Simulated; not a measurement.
# Ti8O15, r2SCAN: a self-consistent calculation at fixed positions

Program: an electronic-structure code (development build), plane waves with its own PAW datasets. The cell is a crystal's, with a point defect. It was generated, and needn't be a real material.

## Input

Lengths are in Å, energies in eV and positions fractional. Keys for the starting density, mixing and convergence are left out.

```yaml
crystal:
  lattice:
    - [4.61199924, 4.61199924, 0.0]
    - [-4.61199924, 4.61199924, 0.0]
    - [0.0, 0.0, 5.94947902]
  atoms:
    - { symbol: Ti, position: [0.0, 0.0, 0.0], spin: 0.3333 }
    - { symbol: Ti, position: [0.0, 0.0, 0.5], spin: 0.3333 }
    - { symbol: Ti, position: [0.5, 0.5, 0.0] }
    - { symbol: Ti, position: [0.5, 0.5, 0.5] }
    - { symbol: Ti, position: [0.5, 0.0, 0.25] }
    - { symbol: Ti, position: [0.5, 0.0, 0.75] }
    - { symbol: Ti, position: [0.0, 0.5, 0.25] }
    - { symbol: Ti, position: [0.0, 0.5, 0.75], spin: 0.3333 }
    - { symbol: O, position: [0.304, 0.0, 0.0] }
    - { symbol: O, position: [0.304, 0.0, 0.5] }
    - { symbol: O, position: [0.804, 0.5, 0.0] }
    - { symbol: O, position: [0.804, 0.5, 0.5] }
    - { symbol: O, position: [0.696, 0.0, 0.0] }
    - { symbol: O, position: [0.696, 0.0, 0.5] }
    - { symbol: O, position: [0.196, 0.5, 0.0] }
    - { symbol: O, position: [0.196, 0.5, 0.5] }
    - { symbol: O, position: [0.5, 0.696, 0.25] }
    - { symbol: O, position: [0.5, 0.696, 0.75] }
    - { symbol: O, position: [0.0, 0.196, 0.25] }
    - { symbol: O, position: [0.0, 0.196, 0.75] }
    - { symbol: O, position: [0.5, 0.304, 0.25] }
    - { symbol: O, position: [0.5, 0.304, 0.75] }
    - { symbol: O, position: [0.0, 0.804, 0.25] }
kpoints:
  mp_grid: { grid: [3, 3, 3], shift: [0.0, 0.0, 0.0] }
magnetization:
  spin_polarized: true
scf:
  occupations: { method: fermi_dirac }
hamiltonian:
  pseudopotentials: { kind: paw }
  xc: r2scan
basis:
  ecutwfc: 500
total_charge: 1
```

## Result

- Free energy: -28608.5085 eV per cell, -1243.8482 eV per atom (its zero depends on the PAW datasets)
- Energy extrapolated to zero smearing: -28608.5031 eV per cell
- Valence electrons: 185
- k-points at the start of the run: 8
- Spin: collinear
- Total spin moment of the cell: about 1.0 μB

Electrons near each atom are the smooth valence density's integral over a sphere (radii in Å: Ti 1.40, O 0.95). The spheres may overlap, only waves up to 11 Å⁻¹ are summed, and the values aren't ionic charges. The spin moments are the program's own, from other spheres that don't overlap.

| Atom | Electrons | Spin moment, μB |
|---|---|---|
| Ti 1 | 11.48 | 0.12 |
| Ti 2 | 11.48 | 0.12 |
| Ti 3 | 11.74 | 0.00 |
| Ti 4 | 11.74 | 0.00 |
| Ti 5 | 11.73 | 0.01 |
| Ti 6 | 11.74 | 0.00 |
| Ti 7 | 11.74 | 0.01 |
| Ti 8 | 11.51 | 0.09 |
| O 9 | 5.77 | 0.00 |
| O 10 | 5.77 | 0.00 |
| O 11 | 5.77 | 0.00 |
| O 12 | 5.77 | 0.00 |
| O 13 | 5.77 | 0.00 |
| O 14 | 5.77 | 0.00 |
| O 15 | 5.77 | 0.00 |
| O 16 | 5.77 | 0.00 |
| O 17 | 5.77 | 0.00 |
| O 18 | 5.78 | 0.00 |
| O 19 | 5.75 | 0.04 |
| O 20 | 5.76 | 0.00 |
| O 21 | 5.77 | 0.00 |
| O 22 | 5.77 | 0.00 |
| O 23 | 5.77 | 0.00 |

Long-wave Fourier components of the smooth valence density, as its integral over the cell times exp(-iG·r), in electrons:

| h k l | d, Å | Re | Im |
|---|---|---|---|
| 0 1 0 | 6.522 | -1.92 | -5.44 |
| 1 0 0 | 6.522 | -5.84 | 0.00 |
| 0 0 1 | 5.949 | 0.00 | -5.70 |
| 1 1 0 | 4.612 | -1.78 | -5.15 |
| 1 -1 0 | 4.612 | -1.78 | 5.15 |
| 0 1 1 | 4.396 | 5.12 | -1.79 |
| 0 1 -1 | 4.396 | -5.12 | 1.79 |
| 1 0 1 | 4.396 | 0.00 | -5.38 |
| 1 0 -1 | 4.396 | 0.00 | 5.38 |
| 1 1 1 | 3.645 | 4.78 | -1.68 |
| 1 1 -1 | 3.645 | -4.78 | 1.68 |
| 1 -1 1 | 3.645 | -4.78 | -1.68 |
| 1 -1 -1 | 3.645 | 4.78 | 1.68 |
| 0 2 0 | 3.261 | 72.1 | -3.00 |

This state isn't known to be the ground state.
